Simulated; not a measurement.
# La2Au2Y2Ni2F6, PBE: a self-consistent calculation at fixed positions

Program: an electronic-structure code (development build), plane waves with its own PAW datasets. The cell is a stack of two films. It was generated, and needn't be a real material.

## Input

Lengths are in Å, energies in eV and positions fractional. Keys for the starting density, mixing and convergence are left out.

```yaml
crystal:
  lattice:
    - [4.786523, -0.007459, 0.02162]
    - [2.168059, -4.047158, 0.016276]
    - [0.055122, -0.019894, 12.450213]
  atoms:
    - { symbol: La, position: [0.41275, 0.425172, 0.243616] }
    - { symbol: La, position: [0.700171, 0.803938, 0.535668] }
    - { symbol: Au, position: [0.365255, 0.42834, 0.499677] }
    - { symbol: Au, position: [0.683014, 0.804789, 0.18701] }
    - { symbol: "Y", position: [0.050461, 0.12282, 0.365269] }
    - { symbol: "Y", position: [0.030928, 0.10114, 0.062572] }
    - { symbol: Ni, position: [0.309261, 0.315872, 0.87064] }
    - { symbol: Ni, position: [0.970205, 0.979504, 0.713173] }
    - { symbol: F, position: [0.062725, 0.129437, 0.837436] }
    - { symbol: F, position: [0.018002, 0.651171, 0.930859] }
    - { symbol: F, position: [0.193981, 0.539942, 0.725901] }
    - { symbol: F, position: [0.558151, 0.532382, 0.882745] }
    - { symbol: F, position: [0.639756, 0.007466, 0.775391] }
    - { symbol: F, position: [0.744493, 0.445502, 0.672533] }
kpoints:
  mp_grid: { grid: [4, 5, 2], shift: [0.5, 0.0, 0.0] }
magnetization:
  spin_polarized: false
scf:
  occupations: { method: fermi_dirac }
  lower_state_search: "off"
hamiltonian:
  pseudopotentials: { kind: paw }
  xc: pbe
basis:
  ecutwfc: 420
```

## Result

- Free energy: -63022.8512 eV per cell, -4501.6322 eV per atom (its zero depends on the PAW datasets)
- Energy extrapolated to zero smearing: -63022.6698 eV per cell
- Valence electrons: 160
- k-points at the start of the run: 20
- Spin: not polarised

Electrons near each atom are the smooth valence density's integral over a sphere (radii in Å: La 1.40, Au 1.40, Y 1.40, Ni 1.38, F 0.96). The spheres may overlap, only waves up to 11 Å⁻¹ are summed, and the values aren't ionic charges.

| Atom | Electrons |
|---|---|
| La 1 | 8.60 |
| La 2 | 8.45 |
| Au 3 | 18.06 |
| Au 4 | 18.07 |
| Y 5 | 9.01 |
| Y 6 | 8.66 |
| Ni 7 | 18.81 |
| Ni 8 | 18.77 |
| F 9 | 6.77 |
| F 10 | 6.75 |
| F 11 | 6.73 |
| F 12 | 6.64 |
| F 13 | 6.78 |
| F 14 | 6.69 |

Long-wave Fourier components of the smooth valence density, as its integral over the cell times exp(-iG·r), in electrons:

| h k l | d, Å | Re | Im |
|---|---|---|---|
| 0 0 1 | 12.450 | 1.72 | 26.5 |
| 0 0 2 | 6.225 | -21.2 | 7.87 |
| 1 0 0 | 4.216 | 4.12 | -5.46 |
| 0 0 3 | 4.150 | -29.4 | 2.92 |
| 0 1 0 | 4.044 | -3.12 | -9.49 |
| 1 1 0 | 4.021 | 0.48 | 23.7 |
| 1 0 1 | 4.001 | 16.1 | 13.2 |
| 1 0 -1 | 3.985 | -2.66 | -15.9 |
| 0 1 1 | 3.850 | 18.4 | -1.98 |
| 0 1 -1 | 3.842 | -6.98 | 0.79 |
| 1 1 1 | 3.836 | -26.7 | 6.16 |
| 1 1 -1 | 3.816 | 4.18 | -18.9 |
| 1 0 2 | 3.501 | 19.9 | -18.3 |
| 1 0 -2 | 3.480 | -36.7 | -11.9 |

This state isn't known to be the ground state.
